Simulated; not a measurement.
# O3Cu2Sr, a composed functional: a self-consistent calculation at fixed positions

Program: an electronic-structure code (development build), plane waves with its own PAW datasets. The cell is strained, with displaced atoms. It was generated, and needn't be a real material.

## Input

Lengths are in Å, energies in eV and positions fractional. Keys for the starting density, mixing and convergence are left out.

```yaml
crystal:
  lattice:
    - [3.866475, -0.105456, -0.058437]
    - [2.088323, -6.05567, -0.022198]
    - [0.051916, 0.004241, -3.485134]
  atoms:
    - { symbol: O, position: [0.495704, 0.980236, 0.011941] }
    - { symbol: Cu, position: [0.308963, 0.330747, 0.023599], spin: 1.0 }
    - { symbol: Cu, position: [0.653255, 0.675231, 0.991291], spin: -1.0 }
    - { symbol: O, position: [0.172306, 0.650363, 0.014822] }
    - { symbol: O, position: [0.848346, 0.328395, 0.984663] }
    - { symbol: Sr, position: [0.011977, 0.986079, 0.528814] }
kpoints:
  mp_grid: { grid: [5, 3, 5], shift: [0, 0, 0] }
magnetization:
  spin_polarized: true
scf:
  occupations: { method: fermi_dirac }
hamiltonian:
  pseudopotentials: { kind: paw }
  xc: { exchange: pbe, correlation: pbe, exx: { coeff: 0.16, omega: 0.3 } }
basis:
  ecutwfc: 420
```

## Result

- Free energy: -18496.5998 eV per cell, -3082.7666 eV per atom (its zero depends on the PAW datasets)
- Energy extrapolated to zero smearing: -18496.5972 eV per cell
- Valence electrons: 66
- k-points at the start of the run: 38
- Spin: collinear
- Total spin moment of the cell: about 0.0 μB

Electrons near each atom are the smooth valence density's integral over a sphere (radii in Å: O 0.95, Cu 1.40, Sr 1.40). The spheres may overlap, only waves up to 11 Å⁻¹ are summed, and the values aren't ionic charges. The spin moments are the program's own, from other spheres that don't overlap.

| Atom | Electrons | Spin moment, μB |
|---|---|---|
| O 1 | 5.72 | -0.01 |
| Cu 2 | 19.05 | 0.63 |
| Cu 3 | 19.15 | -0.63 |
| O 4 | 5.71 | -0.03 |
| O 5 | 5.71 | 0.03 |
| Sr 6 | 8.11 | 0.00 |

Long-wave Fourier components of the smooth valence density, as its integral over the cell times exp(-iG·r), in electrons:

| h k l | d, Å | Re | Im |
|---|---|---|---|
| 0 1 0 | 5.997 | -8.93 | 1.29 |
| 1 1 0 | 3.734 | -12.1 | -2.47 |
| 1 0 0 | 3.620 | -8.53 | -2.63 |
| 0 0 1 | 3.484 | 39.8 | -0.79 |
| 0 1 -1 | 3.017 | -16.4 | -1.00 |
| 0 1 1 | 3.008 | -20.1 | 1.43 |
| 0 2 0 | 2.998 | -11.0 | 2.04 |
| 1 2 0 | 2.854 | 19.3 | 0.91 |
| 1 -1 0 | 2.706 | 18.7 | 4.67 |
| 1 1 1 | 2.584 | -16.2 | -0.33 |
| 1 0 1 | 2.548 | -18.9 | -0.16 |
| 1 1 -1 | 2.512 | -21.4 | -4.06 |
| 1 0 -1 | 2.474 | -12.5 | -2.71 |
| 0 2 -1 | 2.277 | -18.0 | -0.43 |

This state isn't known to be the ground state.
